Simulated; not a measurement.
# Ni2O4, a composed functional: a self-consistent calculation at fixed positions

Program: an electronic-structure code (development build), plane waves with its own PAW datasets. The cell is a known structure type with other elements put in, at an estimated volume. It was generated, and needn't be a real material.

## Input

Lengths are in Å, energies in eV and positions fractional. Keys for the starting density, mixing and convergence are left out.

```yaml
crystal:
  lattice:
    - [4.427247, 0.0, 0.0]
    - [0.0, 4.427247, 0.0]
    - [0.0, 0.0, 3.052058]
  atoms:
    - { symbol: Ni, position: [0.0, 0.0, 0.0], spin: 2.0 }
    - { symbol: Ni, position: [0.5, 0.5, 0.5], spin: -2.0 }
    - { symbol: O, position: [0.31, 0.31, 0.0] }
    - { symbol: O, position: [0.19, 0.81, 0.5] }
    - { symbol: O, position: [0.69, 0.69, 0.0] }
    - { symbol: O, position: [0.81, 0.19, 0.5] }
kpoints:
  mp_grid: { grid: [4, 4, 6], shift: [0, 0, 0] }
magnetization:
  spin_polarized: true
scf:
  occupations: { method: fermi_dirac }
hamiltonian:
  pseudopotentials: { kind: paw }
  xc:
    exchange: pbe
    correlation: pbe
    exx: { coeff: 0.421, omega: 0.167 }
basis:
  ecutwfc: 420
```

## Result

- Free energy: -13935.8281 eV per cell, -2322.6380 eV per atom (its zero depends on the PAW datasets)
- Energy extrapolated to zero smearing: -13935.8281 eV per cell
- Valence electrons: 60
- k-points at the start of the run: 28
- Spin: collinear
- Total spin moment of the cell: about 8.0 μB

Electrons near each atom are the smooth valence density's integral over a sphere (radii in Å: Ni 1.38, O 0.95). The spheres may overlap, only waves up to 11 Å⁻¹ are summed, and the values aren't ionic charges. The spin moments are the program's own, from other spheres that don't overlap.

| Atom | Electrons | Spin moment, μB |
|---|---|---|
| Ni 1 | 18.47 | 1.94 |
| Ni 2 | 18.47 | 1.94 |
| O 3 | 5.58 | 0.93 |
| O 4 | 5.58 | 0.93 |
| O 5 | 5.58 | 0.93 |
| O 6 | 5.58 | 0.93 |

Long-wave Fourier components of the smooth valence density, as the integral over the cell of the density times exp(-iG·r), in electrons:

| h k l | d, Å | Re | Im |
|---|---|---|---|
| 1 1 0 | 3.131 | 30.0 | 0.00 |
| 1 -1 0 | 3.131 | 30.0 | 0.00 |
| 0 1 1 | 2.513 | 18.9 | 0.00 |
| 0 1 -1 | 2.513 | 18.9 | 0.00 |
| 1 0 1 | 2.513 | 18.9 | 0.00 |
| 1 0 -1 | 2.513 | 18.9 | 0.00 |
| 0 2 0 | 2.214 | 12.6 | 0.00 |
| 2 0 0 | 2.214 | 12.6 | 0.00 |
| 1 1 1 | 2.185 | -11.5 | 0.00 |
| 1 1 -1 | 2.185 | -11.5 | 0.00 |
| 1 -1 1 | 2.185 | 11.5 | 0.00 |
| 1 -1 -1 | 2.185 | 11.5 | 0.00 |
| 1 2 0 | 1.980 | 7.51 | 0.00 |
| 1 -2 0 | 1.980 | -7.51 | 0.00 |

This state isn't known to be the ground state.
